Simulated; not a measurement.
# SbO2Sm2, r2SCAN: a self-consistent calculation at fixed positions

Program: an electronic-structure code (development build), plane waves with its own PAW datasets. The cell is a known structure type with other elements put in, at an estimated volume. It was generated, and needn't be a real material.

## Input

Lengths are in Å, energies in eV and positions fractional. Keys for the starting density, mixing and convergence are left out.

```yaml
crystal:
  lattice:
    - [0.0, 3.927184, 0.0]
    - [3.927184, 0.0, 0.0]
    - [1.963592, 1.963592, -6.703718]
  atoms:
    - { symbol: Sb, position: [0.0, 0.0, 0.0] }
    - { symbol: O, position: [0.25, 0.75, 0.5] }
    - { symbol: O, position: [0.75, 0.25, 0.5] }
    - { symbol: Sm, position: [0.344, 0.344, 0.312] }
    - { symbol: Sm, position: [0.656, 0.656, 0.688] }
kpoints:
  mp_grid: { grid: [5, 5, 3], shift: [0.5, 0.5, 0.5] }
magnetization:
  spin_polarized: false
scf:
  occupations: { method: fermi_dirac, width: 0.028 }
hamiltonian:
  pseudopotentials: { kind: paw }
  xc: r2scan
basis:
  ecutwfc: 500
```

## Result

- Free energy: -24150.6052 eV per cell, -4830.1210 eV per atom (its zero depends on the PAW datasets)
- Energy extrapolated to zero smearing: -24150.5841 eV per cell
- Valence electrons: 59
- k-points at the start of the run: 38 (the crystal's symmetry wasn't imposed)
- Spin: not polarised

Electrons near each atom are the smooth valence density's integral over a sphere (radii in Å: Sb 1.40, O 0.95, Sm 1.40). The spheres may overlap, only waves up to 11 Å⁻¹ are summed, and the values aren't ionic charges.

| Atom | Electrons |
|---|---|
| Sb 1 | 13.09 |
| O 2 | 5.71 |
| O 3 | 5.71 |
| Sm 4 | 13.69 |
| Sm 5 | 13.69 |

Long-wave Fourier components of the smooth valence density, as its integral over the cell times exp(-iG·r), in electrons:

| h k l | d, Å | Re | Im |
|---|---|---|---|
| 0 0 1 | 6.704 | -8.70 | 0.00 |
| 0 1 0 | 3.769 | -1.05 | 0.01 |
| 0 1 1 | 3.769 | -1.06 | 0.00 |
| 1 0 0 | 3.769 | -1.04 | 0.00 |
| 1 0 1 | 3.769 | -1.07 | 0.00 |
| 0 0 2 | 3.352 | 5.78 | 0.00 |
| 0 1 2 | 2.950 | 25.4 | -0.01 |
| 0 1 -1 | 2.950 | 25.4 | -0.01 |
| 1 0 2 | 2.950 | 25.4 | 0.00 |
| 1 0 -1 | 2.950 | 25.4 | 0.01 |
| 1 1 1 | 2.777 | 15.6 | 0.00 |
| 1 -1 0 | 2.777 | 15.6 | 0.01 |
| 1 1 0 | 2.566 | 10.2 | 0.00 |
| 1 1 2 | 2.566 | 10.2 | 0.00 |

This state isn't known to be the ground state.
